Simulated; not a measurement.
# Ag2Ni2O6B2, a composed functional: a self-consistent calculation at fixed positions

Program: an electronic-structure code (development build), plane waves with its own PAW datasets. The cell is a known structure type with other elements put in, at an estimated volume. It was generated, and needn't be a real material.

## Input

Lengths are in Å, energies in eV and positions fractional. Keys for the starting density, mixing and convergence are left out.

```yaml
crystal:
  lattice:
    - [4.786821, 0.0, 0.0]
    - [2.393411, -4.201696, 0.0]
    - [0.889065, 0.0, -5.203329]
  atoms:
    - { symbol: Ag, position: [0.0, 0.0, 0.0] }
    - { symbol: Ag, position: [0.0, 0.0, 0.5] }
    - { symbol: Ni, position: [0.336, 0.328, 0.75] }
    - { symbol: Ni, position: [0.664, 0.672, 0.25] }
    - { symbol: O, position: [0.81533, 0.82252, 0.79396] }
    - { symbol: O, position: [0.36215, 0.82252, 0.70604] }
    - { symbol: O, position: [0.18467, 0.17748, 0.20604] }
    - { symbol: O, position: [0.63785, 0.17748, 0.29396] }
    - { symbol: O, position: [0.8206, 0.3588, 0.75] }
    - { symbol: O, position: [0.1794, 0.6412, 0.25] }
    - { symbol: B, position: [0.6698, 0.6604, 0.75] }
    - { symbol: B, position: [0.3302, 0.3396, 0.25] }
kpoints:
  mp_grid: { grid: [5, 4, 4], shift: [0.5, 0.5, 0.0] }
magnetization:
  spin_polarized: false
scf:
  occupations: { method: gaussian, width: 0.0278 }
  lower_state_search: "off"
hamiltonian:
  pseudopotentials: { kind: paw }
  xc: { exchange: { b88: 0.22, pbe: 0.78 }, correlation: pbe }
basis:
  ecutwfc: 420
```

## Result

- Free energy: -30575.0173 eV per cell, -2547.9181 eV per atom (its zero depends on the PAW datasets)
- Energy extrapolated to zero smearing: -30575.0131 eV per cell
- Valence electrons: 116
- k-points at the start of the run: 40
- Spin: not polarised

Electrons near each atom are the smooth valence density's integral over a sphere (radii in Å: Ag 1.40, Ni 1.38, O 0.95, B 1.15). The spheres may overlap, only waves up to 11 Å⁻¹ are summed, and the values aren't ionic charges.

| Atom | Electrons |
|---|---|
| Ag 1 | 19.21 |
| Ag 2 | 19.21 |
| Ni 3 | 17.15 |
| Ni 4 | 17.15 |
| O 5 | 5.99 |
| O 6 | 5.99 |
| O 7 | 5.99 |
| O 8 | 5.99 |
| O 9 | 6.05 |
| O 10 | 6.05 |
| B 11 | 6.34 |
| B 12 | 6.34 |

Long-wave Fourier components of the smooth valence density, as its integral over the cell times exp(-iG·r), in electrons:

| h k l | d, Å | Re | Im |
|---|---|---|---|
| 0 1 0 | 4.202 | 16.4 | 0.00 |
| 1 1 0 | 4.114 | 14.4 | 0.00 |
| 1 0 0 | 4.114 | 14.4 | 0.00 |
| 1 1 1 | 3.486 | -14.7 | 0.00 |
| 1 0 1 | 3.486 | 14.7 | 0.00 |
| 0 1 1 | 3.269 | 13.6 | 0.00 |
| 0 1 -1 | 3.269 | -13.6 | 0.00 |
| 1 0 -1 | 3.019 | -9.15 | 0.00 |
| 1 1 -1 | 3.019 | 9.15 | 0.00 |
| 0 0 2 | 2.602 | -26.6 | 0.00 |
| 1 2 0 | 2.409 | 39.6 | 0.00 |
| 1 -1 0 | 2.409 | 39.6 | 0.00 |
| 1 0 2 | 2.361 | 25.5 | 0.00 |
| 1 1 2 | 2.361 | 25.5 | 0.00 |

This state isn't known to be the ground state.
